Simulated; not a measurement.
# Cl12Cs4Ag3, r2SCAN: a self-consistent calculation at fixed positions

Program: an electronic-structure code (development build), plane waves with its own PAW datasets. The cell is a crystal's, with a point defect. It was generated, and needn't be a real material.

## Input

Lengths are in Å, energies in eV and positions fractional. Keys for the starting density, mixing and convergence are left out.

```yaml
crystal:
  lattice:
    - [-3.58461, 10.950784, 5.434968]
    - [7.088993, -0.000725, -0.05208]
    - [3.58316, 3.570621, -5.276515]
  atoms:
    - { symbol: Cl, position: [0.123955, 0.174829, 0.176128] }
    - { symbol: Cl, position: [0.587277, 0.253614, 0.617178] }
    - { symbol: Cl, position: [0.10804, 0.811426, 0.067474] }
    - { symbol: Cl, position: [0.609436, 0.76341, 0.626171] }
    - { symbol: Cl, position: [0.39219, 0.742888, 0.403446] }
    - { symbol: Cl, position: [0.8895, 0.777221, 0.94684] }
    - { symbol: Cl, position: [0.393595, 0.186451, 0.430234] }
    - { symbol: Cl, position: [0.874056, 0.171452, 0.91815] }
    - { symbol: Cs, position: [0.359827, 0.240252, 0.90212] }
    - { symbol: Cs, position: [0.869016, 0.246166, 0.346098] }
    - { symbol: Cs, position: [0.131806, 0.80237, 0.609661] }
    - { symbol: Cs, position: [0.63092, 0.740976, 0.090779] }
    - { symbol: Ag, position: [0.235895, 0.521321, 0.214793] }
    - { symbol: Ag, position: [0.99839, 0.989926, 0.01865] }
    - { symbol: Ag, position: [0.519298, 0.966269, 0.5685] }
    - { symbol: Cl, position: [0.153354, 0.344615, 0.535467] }
    - { symbol: Cl, position: [0.668069, 0.299855, 0.038496] }
    - { symbol: Cl, position: [0.376323, 0.765226, 0.911647] }
    - { symbol: Cl, position: [0.858066, 0.744636, 0.425439] }
kpoints:
  mp_grid: { grid: [2, 3, 3], shift: [0.0, 0.0, 0.0] }
magnetization:
  spin_polarized: false
scf:
  occupations: { method: fermi_dirac }
  lower_state_search: "off"
hamiltonian:
  pseudopotentials: { kind: paw }
  xc: r2scan
basis:
  ecutwfc: 500
```

## Result

- Free energy: -58576.0954 eV per cell, -3082.9524 eV per atom (its zero depends on the PAW datasets)
- Energy extrapolated to zero smearing: -58575.9708 eV per cell
- Valence electrons: 177
- k-points at the start of the run: 10
- Spin: not polarised

Electrons near each atom are the smooth valence density's integral over a sphere (radii in Å: Cl 1.28, Cs 1.40, Ag 1.40). The spheres may overlap, only waves up to 11 Å⁻¹ are summed, and the values aren't ionic charges.

| Atom | Electrons |
|---|---|
| Cl 1 | 6.28 |
| Cl 2 | 6.26 |
| Cl 3 | 6.49 |
| Cl 4 | 6.56 |
| Cl 5 | 6.13 |
| Cl 6 | 6.50 |
| Cl 7 | 6.19 |
| Cl 8 | 6.28 |
| Cs 9 | 6.69 |
| Cs 10 | 6.69 |
| Cs 11 | 6.70 |
| Cs 12 | 6.69 |
| Ag 13 | 18.16 |
| Ag 14 | 18.89 |
| Ag 15 | 18.64 |
| Cl 16 | 6.36 |
| Cl 17 | 6.11 |
| Cl 18 | 6.28 |
| Cl 19 | 6.15 |

Long-wave Fourier components of the smooth valence density, as its integral over the cell times exp(-iG·r), in electrons:

| h k l | d, Å | Re | Im |
|---|---|---|---|
| 1 0 0 | 12.096 | 0.46 | -15.8 |
| 0 0 1 | 6.289 | 6.94 | -12.8 |
| 0 1 1 | 6.105 | 0.17 | 21.0 |
| 1 -1 0 | 6.061 | 2.38 | 17.4 |
| 2 0 0 | 6.048 | 16.2 | -5.02 |
| 1 -1 -1 | 5.929 | 16.5 | 3.10 |
| 1 0 1 | 5.925 | 19.7 | -16.6 |
| 0 1 0 | 5.849 | 24.8 | 9.00 |
| 1 0 -1 | 5.289 | 48.8 | 18.1 |
| 1 1 1 | 5.072 | 47.6 | -4.52 |
| 2 -1 0 | 5.072 | 46.1 | -3.17 |
| 2 -1 -1 | 4.782 | -1.15 | 14.7 |
| 1 1 0 | 4.719 | 4.10 | 13.2 |
| 2 0 1 | 4.695 | -3.51 | 25.8 |

This state isn't known to be the ground state.
